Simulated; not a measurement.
# SrB6, a composed functional: a self-consistent calculation at fixed positions

Program: an electronic-structure code (development build), plane waves with its own PAW datasets. The cell is strained, with displaced atoms. It was generated, and needn't be a real material.

## Input

Lengths are in Å, energies in eV and positions fractional. Keys for the starting density, mixing and convergence are left out.

```yaml
crystal:
  lattice:
    - [4.215581, -0.155366, -0.130367]
    - [-0.155366, 4.262815, -0.068612]
    - [-0.130367, -0.068612, 4.165486]
  atoms:
    - { symbol: Sr, position: [0.999016, 0.992001, 0.999569] }
    - { symbol: B, position: [0.504714, 0.501109, 0.199097] }
    - { symbol: B, position: [0.496328, 0.497122, 0.795253] }
    - { symbol: B, position: [0.199623, 0.50079, 0.503071] }
    - { symbol: B, position: [0.791233, 0.500528, 0.503187] }
    - { symbol: B, position: [0.506924, 0.206855, 0.493871] }
    - { symbol: B, position: [0.492197, 0.786013, 0.499659] }
kpoints:
  mp_grid: { grid: [3, 3, 3], shift: [0, 0, 0] }
magnetization:
  spin_polarized: false
scf:
  occupations: { method: fermi_dirac, width: 0.0608 }
hamiltonian:
  pseudopotentials: { kind: paw }
  xc: { preset: r2scan0, exx: 0.081 }
basis:
  ecutwfc: 500
```

## Result

The hybrid ran on the mesh above. Its free energy and density were then corrected to a 4×4×4 mesh, by adding the change that an r2SCAN run showed between the two meshes.

- Free energy: -4497.5391 eV per cell, -642.5056 eV per atom (its zero depends on the PAW datasets)
- Valence electrons: 28
- k-points at the start of the run: 14
- Spin: not polarised

Electrons near each atom are the smooth valence density's integral over a sphere (radii in Å: Sr 1.40, B 1.15). The spheres may overlap, only waves up to 11 Å⁻¹ are summed, and the values aren't ionic charges.

| Atom | Electrons |
|---|---|
| Sr 1 | 8.03 |
| B 2 | 3.55 |
| B 3 | 3.60 |
| B 4 | 3.51 |
| B 5 | 3.59 |
| B 6 | 3.46 |
| B 7 | 3.52 |

Long-wave Fourier components of the smooth valence density, as its integral over the cell times exp(-iG·r), in electrons:

| h k l | d, Å | Re | Im |
|---|---|---|---|
| 0 1 0 | 4.252 | -0.94 | 0.35 |
| 1 0 0 | 4.201 | -0.75 | 0.08 |
| 0 0 1 | 4.157 | -0.68 | 0.04 |
| 1 -1 0 | 3.107 | 6.12 | -0.26 |
| 1 0 -1 | 3.054 | 5.86 | -0.06 |
| 0 1 -1 | 3.028 | 5.99 | 0.28 |
| 0 1 1 | 2.921 | 5.65 | 0.10 |
| 1 1 0 | 2.882 | 5.72 | 0.21 |
| 1 0 1 | 2.865 | 5.46 | 0.08 |
| 1 -1 -1 | 2.514 | 5.66 | -0.18 |
| 1 -1 1 | 2.464 | 5.30 | -0.12 |
| 1 1 -1 | 2.449 | 5.13 | 0.21 |
| 1 1 1 | 2.296 | 4.35 | 0.23 |
| 0 2 0 | 2.126 | 4.07 | 0.20 |

This state isn't known to be the ground state.
